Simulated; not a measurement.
# Sr4Pd4In2, PBE: a self-consistent calculation at fixed positions

Program: an electronic-structure code (development build), plane waves with its own PAW datasets. The cell is strained, with displaced atoms. It was generated, and needn't be a real material.

## Input

Lengths are in Å, energies in eV and positions fractional. Keys for the starting density, mixing and convergence are left out.

```yaml
crystal:
  lattice:
    - [0.047856, 5.976179, -0.009159]
    - [5.213255, -2.94651, 0.019809]
    - [1.938553, 0.027824, -8.061461]
  atoms:
    - { symbol: Sr, position: [0.464269, 0.620606, 0.668049] }
    - { symbol: Sr, position: [0.751767, 0.263942, 0.869021] }
    - { symbol: Sr, position: [0.490276, 0.248178, 0.377189] }
    - { symbol: Sr, position: [0.219887, 0.740584, 0.147951] }
    - { symbol: Pd, position: [0.281518, 0.283446, 0.978797] }
    - { symbol: Pd, position: [0.063562, 0.714658, 0.508424] }
    - { symbol: Pd, position: [0.717012, 0.747175, 0.98905] }
    - { symbol: Pd, position: [0.968924, 0.262426, 0.522598] }
    - { symbol: In, position: [0.098249, 0.985835, 0.698273] }
    - { symbol: In, position: [0.926579, 0.022161, 0.253339] }
kpoints:
  mp_grid: { grid: [4, 4, 3], shift: [0.0, 0.0, 0.0] }
magnetization:
  spin_polarized: false
scf:
  occupations: { method: fermi_dirac }
  lower_state_search: "off"
hamiltonian:
  pseudopotentials: { kind: paw }
  xc: pbe
basis:
  ecutwfc: 420
```

## Result

- Free energy: -53268.2009 eV per cell, -5326.8201 eV per atom (its zero depends on the PAW datasets)
- Energy extrapolated to zero smearing: -53268.1141 eV per cell
- Valence electrons: 138
- k-points at the start of the run: 26
- Spin: not polarised

Electrons near each atom are the smooth valence density's integral over a sphere (radii in Å: Sr 1.40, Pd 1.40, In 1.40). The spheres may overlap, only waves up to 11 Å⁻¹ are summed, and the values aren't ionic charges.

| Atom | Electrons |
|---|---|
| Sr 1 | 8.15 |
| Sr 2 | 8.10 |
| Sr 3 | 8.10 |
| Sr 4 | 8.07 |
| Pd 5 | 17.30 |
| Pd 6 | 17.50 |
| Pd 7 | 17.23 |
| Pd 8 | 17.49 |
| In 9 | 11.79 |
| In 10 | 11.52 |

Long-wave Fourier components of the smooth valence density, as its integral over the cell times exp(-iG·r), in electrons:

| h k l | d, Å | Re | Im |
|---|---|---|---|
| 0 0 1 | 8.067 | -3.44 | 7.01 |
| 1 0 0 | 5.188 | 28.4 | -6.43 |
| 1 -1 0 | 5.122 | 24.2 | 1.85 |
| 0 1 0 | 5.095 | 6.60 | -2.77 |
| 0 1 1 | 4.842 | 1.00 | -3.44 |
| 1 0 1 | 4.624 | -26.5 | 5.43 |
| 1 -1 -1 | 4.564 | 28.4 | -0.35 |
| 1 0 -1 | 4.143 | -28.7 | 7.11 |
| 1 -1 1 | 4.118 | 28.3 | 7.89 |
| 0 0 2 | 4.034 | 32.9 | -3.97 |
| 0 1 -1 | 3.919 | -2.11 | 7.20 |
| 0 1 2 | 3.592 | -0.52 | -3.58 |
| 1 0 2 | 3.388 | -4.32 | -11.8 |
| 1 -1 -2 | 3.359 | -4.80 | 0.60 |

This state isn't known to be the ground state.
